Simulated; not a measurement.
# BaMg2Si2, PBE: a self-consistent calculation at fixed positions

Program: an electronic-structure code (development build), plane waves with its own PAW datasets. The cell is strained, with displaced atoms. It was generated, and needn't be a real material.

## Input

Lengths are in Å, energies in eV and positions fractional. Keys for the starting density, mixing and convergence are left out.

```yaml
crystal:
  lattice:
    - [0.031835, 4.561397, 0.024677]
    - [4.544195, 0.031835, 0.004988]
    - [2.282067, 2.267189, -5.442802]
  atoms:
    - { symbol: Ba, position: [0.954795, 0.972134, 0.017118] }
    - { symbol: Mg, position: [0.756162, 0.239913, 0.512828] }
    - { symbol: Mg, position: [0.268624, 0.74884, 0.553116] }
    - { symbol: Si, position: [0.36451, 0.421848, 0.213291] }
    - { symbol: Si, position: [0.636617, 0.633167, 0.780471] }
kpoints:
  mp_grid: { grid: [4, 4, 4], shift: [0.5, 0.0, 0.0] }
magnetization:
  spin_polarized: false
scf:
  occupations: { method: fermi_dirac }
  lower_state_search: "off"
hamiltonian:
  pseudopotentials: { kind: paw }
  xc: pbe
basis:
  ecutwfc: 420
```

## Result

- Free energy: -11069.9739 eV per cell, -2213.9948 eV per atom (its zero depends on the PAW datasets)
- Energy extrapolated to zero smearing: -11069.9507 eV per cell
- Valence electrons: 38
- k-points at the start of the run: 32
- Spin: not polarised

Electrons near each atom are the smooth valence density's integral over a sphere (radii in Å: Ba 1.40, Mg 1.40, Si 1.40). The spheres may overlap, only waves up to 11 Å⁻¹ are summed, and the values aren't ionic charges.

| Atom | Electrons |
|---|---|
| Ba 1 | 7.45 |
| Mg 2 | 9.04 |
| Mg 3 | 9.05 |
| Si 4 | 3.28 |
| Si 5 | 3.43 |

Long-wave Fourier components of the smooth valence density, as the integral over the cell of the density times exp(-iG·r), in electrons:

| h k l | d, Å | Re | Im |
|---|---|---|---|
| 0 0 1 | 5.457 | -8.88 | 2.80 |
| 1 0 0 | 4.224 | 1.82 | 1.64 |
| 0 1 0 | 4.198 | 2.50 | 1.60 |
| 1 0 1 | 4.192 | 4.16 | 0.14 |
| 0 1 1 | 4.192 | -0.27 | 1.32 |
| 1 1 1 | 3.242 | -7.75 | 4.47 |
| 1 -1 0 | 3.197 | -8.28 | 2.50 |
| 1 0 -1 | 2.859 | 2.98 | 1.04 |
| 0 1 -1 | 2.843 | 5.21 | 1.00 |
| 0 1 2 | 2.837 | 7.61 | -1.72 |
| 1 0 2 | 2.829 | 0.16 | 2.11 |
| 1 1 0 | 2.798 | 16.4 | 0.66 |
| 1 1 2 | 2.776 | 15.1 | -5.12 |
| 1 -1 -1 | 2.766 | 16.4 | 1.85 |

This state isn't known to be the ground state.
